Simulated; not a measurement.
# Rh2O4, r2SCAN +U with spin-orbit coupling: a self-consistent calculation at fixed positions

Program: an electronic-structure code (development build), plane waves with its own PAW datasets. The cell is a known structure type with other elements put in, at an estimated volume. It was generated, and needn't be a real material.

## Input

Lengths are in Å, energies in eV and positions fractional. Keys for the starting density, mixing and convergence are left out.

```yaml
crystal:
  lattice:
    - [4.52001943, 0.0, 0.0]
    - [0.0, 4.52001943, 0.0]
    - [0.0, 0.0, 2.97124235]
  atoms:
    - { symbol: Rh, position: [0.0, 0.0, 0.0] }
    - { symbol: Rh, position: [0.5, 0.5, 0.5] }
    - { symbol: O, position: [0.304, 0.304, 0.0] }
    - { symbol: O, position: [0.696, 0.696, 0.0] }
    - { symbol: O, position: [0.804, 0.196, 0.5] }
    - { symbol: O, position: [0.196, 0.804, 0.5] }
kpoints:
  mp_grid: { grid: [4, 4, 6], shift: [0.0, 0.0, 0.0] }
magnetization:
  noncollinear: true
  spin_orbit: true
scf:
  occupations: { method: fermi_dirac, width: 0.0461 }
hamiltonian:
  pseudopotentials: { kind: paw_fr }
  xc: r2scan
  hubbard:
    projectors: all-electron-ortho-atomic
    sites: [{ species: Rh, l: d, u_eff: 1.89 }]
basis:
  ecutwfc: 500
```

## Result

- Free energy: -15083.4248 eV per cell, -2513.9041 eV per atom (its zero depends on the PAW datasets)
- Energy extrapolated to zero smearing: -15083.4114 eV per cell
- Valence electrons: 58
- k-points at the start of the run: 24
- Spin: spinor wavefunctions, with every site's spin moment under 0.01 μB

Electrons near each atom are the smooth valence density's integral over a sphere (radii in Å: Rh 1.40, O 0.95). The spheres may overlap, only waves up to 11 Å⁻¹ are summed, and the values aren't ionic charges.

| Atom | Electrons |
|---|---|
| Rh 1 | 17.17 |
| Rh 2 | 17.17 |
| O 3 | 5.77 |
| O 4 | 5.77 |
| O 5 | 5.77 |
| O 6 | 5.77 |

Eigenvalues of the Hubbard occupation matrices (spin and orbital together):

- Rh 1 4d: 0.44 0.44 0.46 0.46 0.84 0.84 0.91 0.91 0.98 0.98
- Rh 2 4d: 0.44 0.44 0.46 0.46 0.84 0.84 0.91 0.91 0.98 0.98

Long-wave Fourier components of the smooth valence density, as its integral over the cell times exp(-iG·r), in electrons:

| h k l | d, Å | Re | Im |
|---|---|---|---|
| 1 1 0 | 3.196 | 24.0 | 0.00 |
| 1 -1 0 | 3.196 | 24.0 | 0.00 |
| 0 1 1 | 2.483 | 12.5 | 0.00 |
| 0 1 -1 | 2.483 | 12.5 | 0.00 |
| 1 0 1 | 2.483 | 12.5 | 0.00 |
| 1 0 -1 | 2.483 | 12.5 | 0.00 |
| 0 2 0 | 2.260 | 5.02 | 0.00 |
| 2 0 0 | 2.260 | 5.02 | 0.00 |
| 1 1 1 | 2.176 | -11.8 | 0.00 |
| 1 1 -1 | 2.176 | -11.8 | 0.00 |
| 1 -1 1 | 2.176 | 11.8 | 0.00 |
| 1 -1 -1 | 2.176 | 11.8 | 0.00 |
| 1 2 0 | 2.021 | 7.28 | 0.00 |
| 1 -2 0 | 2.021 | -7.28 | 0.00 |

A later search on this cell and these settings reached a state 12 meV per atom lower, so the state above isn't the ground state.
